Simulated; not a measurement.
# Pt2Si, a composed functional: a self-consistent calculation at fixed positions

Program: an electronic-structure code (development build), plane waves with its own PAW datasets. The cell is a crystal's, with a point defect. It was generated, and needn't be a real material.

## Input

Lengths are in Å, energies in eV and positions fractional. Keys for the starting density, mixing and convergence are left out.

```yaml
crystal:
  lattice:
    - [4.102041, 0.038618, 0.047065]
    - [0.038618, 3.845157, -0.01892]
    - [0.047065, -0.01892, 3.788829]
  atoms:
    - { symbol: Pt, position: [0.038858, 0.505394, 0.494964] }
    - { symbol: Pt, position: [0.469538, 0.994306, 0.515894] }
    - { symbol: Si, position: [0.985289, 0.952685, 0.006946] }
kpoints:
  mp_grid: { grid: [5, 5, 5], shift: [0.5, 0.5, 0.0] }
magnetization:
  spin_polarized: false
scf:
  occupations: { method: methfessel_paxton, width: 0.06 }
  lower_state_search: "off"
hamiltonian:
  pseudopotentials: { kind: paw }
  xc:
    exchange: { pbe: { weight: 1.0, kappa: 0.724, mu: 0.2587 } }
    correlation: pbe
basis:
  ecutwfc: 420
```

## Result

- Free energy: -25800.3269 eV per cell, -8600.1090 eV per atom (its zero depends on the PAW datasets)
- Energy extrapolated to zero smearing: -25800.3268 eV per cell
- Valence electrons: 40
- k-points at the start of the run: 63
- Spin: not polarised

Electrons near each atom are the smooth valence density's integral over a sphere (radii in Å: Pt 1.40, Si 1.40). The spheres may overlap, only waves up to 11 Å⁻¹ are summed, and the values aren't ionic charges.

| Atom | Electrons |
|---|---|
| Pt 1 | 16.95 |
| Pt 2 | 16.87 |
| Si 3 | 3.12 |

Long-wave Fourier components of the smooth valence density, as the integral over the cell of the density times exp(-iG·r), in electrons:

| h k l | d, Å | Re | Im |
|---|---|---|---|
| 1 0 0 | 4.101 | 1.68 | -5.69 |
| 0 1 0 | 3.845 | 1.58 | 1.45 |
| 0 0 1 | 3.788 | -24.1 | 0.80 |
| 1 1 0 | 2.833 | -19.0 | 0.83 |
| 1 0 1 | 2.816 | 0.95 | 3.13 |
| 1 -1 0 | 2.777 | -19.0 | 0.31 |
| 1 0 -1 | 2.750 | 0.63 | 5.68 |
| 0 1 -1 | 2.712 | 0.67 | -1.78 |
| 0 1 1 | 2.684 | 0.60 | 0.74 |
| 1 1 1 | 2.278 | 15.6 | -0.83 |
| 1 -1 1 | 2.266 | 15.6 | -1.00 |
| 1 1 -1 | 2.259 | 14.9 | 0.23 |
| 1 -1 -1 | 2.215 | 14.7 | 0.07 |
| 2 0 0 | 2.050 | 12.2 | -0.57 |

This state isn't known to be the ground state.
